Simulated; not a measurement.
# NiCu, r2SCAN: a self-consistent calculation at fixed positions

Program: an electronic-structure code (development build), plane waves with its own PAW datasets. The cell is a known structure type with other elements put in, at an estimated volume. It was generated, and needn't be a real material.

## Input

Lengths are in Å, energies in eV and positions fractional. Keys for the starting density, mixing and convergence are left out.

```yaml
crystal:
  lattice:
    - [2.694487, 0.0, 0.0]
    - [0.0, 2.694487, 0.0]
    - [0.0, 0.0, 2.694487]
  atoms:
    - { symbol: Ni, position: [0.5, 0.5, 0.5] }
    - { symbol: Cu, position: [0.0, 0.0, 0.0] }
kpoints:
  mp_grid: { grid: [7, 7, 7], shift: [0.0, 0.0, 0.0] }
magnetization:
  spin_polarized: false
scf:
  occupations: { method: methfessel_paxton, width: 0.1348 }
  lower_state_search: "off"
hamiltonian:
  pseudopotentials: { kind: paw }
  xc: r2scan
basis:
  ecutwfc: 500
```

## Result

- Free energy: -12476.1288 eV per cell, -6238.0644 eV per atom (its zero depends on the PAW datasets)
- Energy extrapolated to zero smearing: -12476.1294 eV per cell
- Valence electrons: 37
- k-points at the start of the run: 20
- Spin: not polarised

Electrons near each atom are the smooth valence density's integral over a sphere (radii in Å: Ni 1.38, Cu 1.40). The spheres may overlap, only waves up to 11 Å⁻¹ are summed, and the values aren't ionic charges.

| Atom | Electrons |
|---|---|
| Ni 1 | 18.26 |
| Cu 2 | 19.41 |

Long-wave Fourier components of the smooth valence density, as the integral over the cell of the density times exp(-iG·r), in electrons:

| h k l | d, Å | Re | Im |
|---|---|---|---|
| 0 0 1 | 2.695 | 0.92 | 0.00 |
| 0 1 0 | 2.695 | 0.92 | 0.00 |
| 1 0 0 | 2.695 | 0.92 | 0.00 |
| 0 1 1 | 1.905 | 21.0 | 0.00 |
| 0 1 -1 | 1.905 | 21.0 | 0.00 |
| 1 0 1 | 1.905 | 21.0 | 0.00 |
| 1 0 -1 | 1.905 | 21.0 | 0.00 |
| 1 1 0 | 1.905 | 21.0 | 0.00 |
| 1 -1 0 | 1.905 | 21.0 | 0.00 |
| 1 1 1 | 1.556 | 0.76 | 0.00 |
| 1 1 -1 | 1.556 | 0.76 | 0.00 |
| 1 -1 1 | 1.556 | 0.76 | 0.00 |
| 1 -1 -1 | 1.556 | 0.76 | 0.00 |
| 0 0 2 | 1.347 | 14.3 | 0.00 |

This state isn't known to be the ground state. Spin polarisation was switched off, and a magnetic state may lie much lower.
